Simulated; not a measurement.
# LaO3Fe, a composed functional: a self-consistent calculation at fixed positions

Program: an electronic-structure code (development build), plane waves with its own PAW datasets. The cell is a known structure type with other elements put in, at an estimated volume. It was generated, and needn't be a real material.

## Input

Lengths are in Å, energies in eV and positions fractional. Keys for the starting density, mixing and convergence are left out.

```yaml
crystal:
  lattice:
    - [3.71837827, 0.0, 0.0]
    - [0.0, 3.71837827, 0.0]
    - [0.0, 0.0, 3.71837827]
  atoms:
    - { symbol: La, position: [0.5, 0.5, 0.5] }
    - { symbol: O, position: [0.5, 0.0, 0.0] }
    - { symbol: O, position: [0.0, 0.5, 0.0] }
    - { symbol: O, position: [0.0, 0.0, 0.5] }
    - { symbol: Fe, position: [0.0, 0.0, 0.0] }
kpoints:
  mp_grid: { grid: [5, 5, 5], shift: [0.5, 0.5, 0.5] }
magnetization:
  spin_polarized: false
scf:
  occupations: { method: fermi_dirac }
  lower_state_search: "off"
hamiltonian:
  pseudopotentials: { kind: paw }
  xc: { exchange: r2scan, correlation: pbe }
basis:
  ecutwfc: 500
```

## Result

- Free energy: -12460.3091 eV per cell, -2492.0618 eV per atom (its zero depends on the PAW datasets)
- Energy extrapolated to zero smearing: -12460.2377 eV per cell
- Valence electrons: 45
- k-points at the start of the run: 10
- Spin: not polarised

Electrons near each atom are the smooth valence density's integral over a sphere (radii in Å: La 1.40, O 0.95, Fe 1.40). The spheres may overlap, only waves up to 11 Å⁻¹ are summed, and the values aren't ionic charges.

| Atom | Electrons |
|---|---|
| La 1 | 8.21 |
| O 2 | 5.86 |
| O 3 | 5.86 |
| O 4 | 5.86 |
| Fe 5 | 17.64 |

Long-wave Fourier components of the smooth valence density, as the integral over the cell of the density times exp(-iG·r), in electrons:

| h k l | d, Å | Re | Im |
|---|---|---|---|
| 0 0 1 | 3.718 | 12.1 | 0.00 |
| 0 1 0 | 3.718 | 12.1 | 0.00 |
| 1 0 0 | 3.718 | 12.1 | 0.00 |
| 0 1 1 | 2.629 | 9.42 | 0.00 |
| 0 1 -1 | 2.629 | 9.42 | 0.00 |
| 1 0 1 | 2.629 | 9.42 | 0.00 |
| 1 0 -1 | 2.629 | 9.42 | 0.00 |
| 1 1 0 | 2.629 | 9.42 | 0.00 |
| 1 -1 0 | 2.629 | 9.42 | 0.00 |
| 1 1 1 | 2.147 | -2.95 | 0.00 |
| 1 1 -1 | 2.147 | -2.95 | 0.00 |
| 1 -1 1 | 2.147 | -2.95 | 0.00 |
| 1 -1 -1 | 2.147 | -2.95 | 0.00 |
| 0 0 2 | 1.859 | 16.9 | 0.00 |

This state isn't known to be the ground state. Spin polarisation was switched off, and a magnetic state may lie much lower.
